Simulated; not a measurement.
# BeK4As2, r2SCAN: a self-consistent calculation at fixed positions

Program: an electronic-structure code (development build), plane waves with its own PAW datasets. The cell is strained, with displaced atoms. It was generated, and needn't be a real material.

## Input

Lengths are in Å, energies in eV and positions fractional. Keys for the starting density, mixing and convergence are left out.

```yaml
crystal:
  lattice:
    - [2.602776, 4.725249, -0.132987]
    - [-3.003932, 4.956857, -0.17952]
    - [0.204166, -3.500512, 8.425574]
  atoms:
    - { symbol: Be, position: [0.986146, 0.011212, 0.005115] }
    - { symbol: K, position: [0.375477, 0.378561, 0.138888] }
    - { symbol: K, position: [0.588299, 0.606889, 0.864372] }
    - { symbol: As, position: [0.075415, 0.070438, 0.24652] }
    - { symbol: As, position: [0.898418, 0.950999, 0.768772] }
    - { symbol: K, position: [0.180554, 0.206252, 0.607914] }
    - { symbol: K, position: [0.794342, 0.795903, 0.364805] }
kpoints:
  mp_grid: { grid: [4, 4, 2], shift: [0.0, 0.5, 0.0] }
magnetization:
  spin_polarized: false
scf:
  occupations: { method: fermi_dirac }
  lower_state_search: "off"
hamiltonian:
  pseudopotentials: { kind: paw }
  xc: r2scan
basis:
  ecutwfc: 500
```

## Result

- Free energy: -15996.0000 eV per cell, -2285.1429 eV per atom (its zero depends on the PAW datasets)
- Energy extrapolated to zero smearing: -15995.9999 eV per cell
- Valence electrons: 68
- k-points at the start of the run: 16
- Spin: not polarised

Electrons near each atom are the smooth valence density's integral over a sphere (radii in Å: Be 1.31, K 1.40, As 1.40). The spheres may overlap, only waves up to 11 Å⁻¹ are summed, and the values aren't ionic charges.

| Atom | Electrons |
|---|---|
| Be 1 | 2.29 |
| K 2 | 7.85 |
| K 3 | 7.86 |
| As 4 | 14.22 |
| As 5 | 14.21 |
| K 6 | 7.86 |
| K 7 | 7.85 |

Long-wave Fourier components of the smooth valence density, as its integral over the cell times exp(-iG·r), in electrons:

| h k l | d, Å | Re | Im |
|---|---|---|---|
| 0 0 1 | 8.308 | 2.61 | -1.24 |
| 0 1 0 | 4.878 | 18.9 | -2.23 |
| 1 1 -1 | 4.791 | 16.8 | -0.02 |
| 0 1 -1 | 4.729 | 0.72 | 0.83 |
| 1 0 0 | 4.577 | 16.9 | 1.04 |
| 1 0 -1 | 4.406 | 3.28 | 2.05 |
| 1 1 0 | 4.402 | 7.87 | -0.15 |
| 0 0 2 | 4.154 | -24.7 | 2.43 |
| 1 1 -2 | 3.937 | -15.7 | -4.07 |
| 0 1 1 | 3.826 | -12.5 | 0.74 |
| 1 0 1 | 3.703 | -16.9 | -0.78 |
| 0 1 -2 | 3.619 | 1.09 | -1.99 |
| 1 0 -2 | 3.445 | 2.96 | -2.77 |
| 1 1 1 | 3.360 | 4.61 | 3.68 |

This state isn't known to be the ground state.
